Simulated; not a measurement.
# ZnCo, HSE06: a self-consistent calculation at fixed positions

Program: an electronic-structure code (development build), plane waves with its own PAW datasets. The cell is a known structure type with other elements put in, at an estimated volume. It was generated, and needn't be a real material.

## Input

Lengths are in Å, energies in eV and positions fractional. Keys for the starting density, mixing and convergence are left out.

```yaml
crystal:
  lattice:
    - [0.0, 2.742296, 2.742296]
    - [2.742296, 0.0, 2.742296]
    - [2.742296, 2.742296, 0.0]
  atoms:
    - { symbol: Zn, position: [0.25, 0.25, 0.25] }
    - { symbol: Co, position: [0.0, 0.0, 0.0], spin: 3.0 }
kpoints:
  mp_grid: { grid: [6, 6, 6], shift: [0, 0, 0] }
magnetization:
  spin_polarized: true
scf:
  occupations: { method: fermi_dirac }
hamiltonian:
  pseudopotentials: { kind: paw }
  xc: hse06
basis:
  ecutwfc: 420
```

## Result

- Free energy: -8441.2819 eV per cell, -4220.6409 eV per atom (its zero depends on the PAW datasets)
- Energy extrapolated to zero smearing: -8441.2680 eV per cell
- Valence electrons: 29
- k-points at the start of the run: 16
- Spin: collinear
- Total spin moment of the cell: about 2.1 μB

Electrons near each atom are the smooth valence density's integral over a sphere (radii in Å: Zn 1.40, Co 1.39). The spheres may overlap, only waves up to 11 Å⁻¹ are summed, and the values aren't ionic charges. The spin moments are the program's own, from other spheres that don't overlap.

| Atom | Electrons | Spin moment, μB |
|---|---|---|
| Zn 1 | 11.37 | 0.00 |
| Co 2 | 16.29 | 2.00 |

Long-wave Fourier components of the smooth valence density, as its integral over the cell times exp(-iG·r), in electrons:

| h k l | d, Å | Re | Im |
|---|---|---|---|
| 0 0 1 | 3.167 | 12.9 | -8.65 |
| 0 1 0 | 3.167 | 12.9 | -8.65 |
| 1 0 0 | 3.167 | 12.9 | -8.65 |
| 1 1 1 | 3.167 | 12.9 | 8.65 |
| 0 1 1 | 2.742 | 3.94 | 0.00 |
| 1 0 1 | 2.742 | 3.94 | 0.00 |
| 1 1 0 | 2.742 | 3.94 | 0.00 |
| 0 1 -1 | 1.939 | 15.7 | 0.00 |
| 1 0 -1 | 1.939 | 15.7 | 0.00 |
| 1 1 2 | 1.939 | 15.7 | 0.00 |
| 1 2 1 | 1.939 | 15.7 | 0.00 |
| 1 -1 0 | 1.939 | 15.7 | 0.00 |
| 2 1 1 | 1.939 | 15.7 | 0.00 |
| 0 1 2 | 1.654 | 8.01 | 5.38 |

This state isn't known to be the ground state.
